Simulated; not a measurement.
# Y2F2O, PBE: a self-consistent calculation at fixed positions

Program: an electronic-structure code (development build), plane waves with its own PAW datasets. The cell is a crystal's, with a point defect. It was generated, and needn't be a real material.

## Input

Lengths are in Å, energies in eV and positions fractional. Keys for the starting density, mixing and convergence are left out.

```yaml
crystal:
  lattice:
    - [3.878245, 0.020567, 0.005446]
    - [-1.921312, 3.376903, -0.004594]
    - [-1.924155, 1.115195, 6.461497]
  atoms:
    - { symbol: "Y", position: [0.220606, 0.746765, 0.725223] }
    - { symbol: "Y", position: [0.707984, 0.23739, 0.23107] }
    - { symbol: F, position: [0.33415, 0.582902, 0.100816] }
    - { symbol: F, position: [0.647581, 0.354805, 0.874846] }
    - { symbol: O, position: [0.131491, 0.869235, 0.389056] }
kpoints:
  mp_grid: { grid: [5, 5, 3], shift: [0.5, 0.0, 0.5] }
magnetization:
  spin_polarized: false
scf:
  occupations: { method: fermi_dirac }
  lower_state_search: "off"
hamiltonian:
  pseudopotentials: { kind: paw }
  xc: pbe
basis:
  ecutwfc: 420
```

## Result

- Free energy: -9889.2692 eV per cell, -1977.8538 eV per atom (its zero depends on the PAW datasets)
- Energy extrapolated to zero smearing: -9889.2537 eV per cell
- Valence electrons: 42
- k-points at the start of the run: 38
- Spin: not polarised

Electrons near each atom are the smooth valence density's integral over a sphere (radii in Å: Y 1.40, F 0.96, O 0.95). The spheres may overlap, only waves up to 11 Å⁻¹ are summed, and the values aren't ionic charges.

| Atom | Electrons |
|---|---|
| Y 1 | 8.87 |
| Y 2 | 8.78 |
| F 3 | 6.75 |
| F 4 | 6.74 |
| O 5 | 5.64 |

Long-wave Fourier components of the smooth valence density, as its integral over the cell times exp(-iG·r), in electrons:

| h k l | d, Å | Re | Im |
|---|---|---|---|
| 0 0 1 | 6.465 | 5.17 | -2.77 |
| 0 1 0 | 3.337 | -4.70 | 1.76 |
| 1 0 0 | 3.332 | -3.34 | -3.93 |
| 1 -1 -1 | 3.300 | -4.47 | 5.13 |
| 0 0 2 | 3.232 | -8.45 | 1.79 |
| 0 1 1 | 3.196 | -12.9 | -7.08 |
| 1 0 -1 | 3.191 | -9.93 | 3.55 |
| 1 -1 0 | 3.170 | -12.7 | -6.24 |
| 0 1 -1 | 2.778 | -5.29 | -2.71 |
| 1 0 1 | 2.776 | -5.47 | 2.67 |
| 1 -1 -2 | 2.752 | -5.01 | 1.60 |
| 0 1 2 | 2.550 | 2.51 | 4.96 |
| 1 0 -2 | 2.546 | 5.41 | -3.85 |
| 1 -1 1 | 2.539 | 3.01 | 2.86 |

This state isn't known to be the ground state.
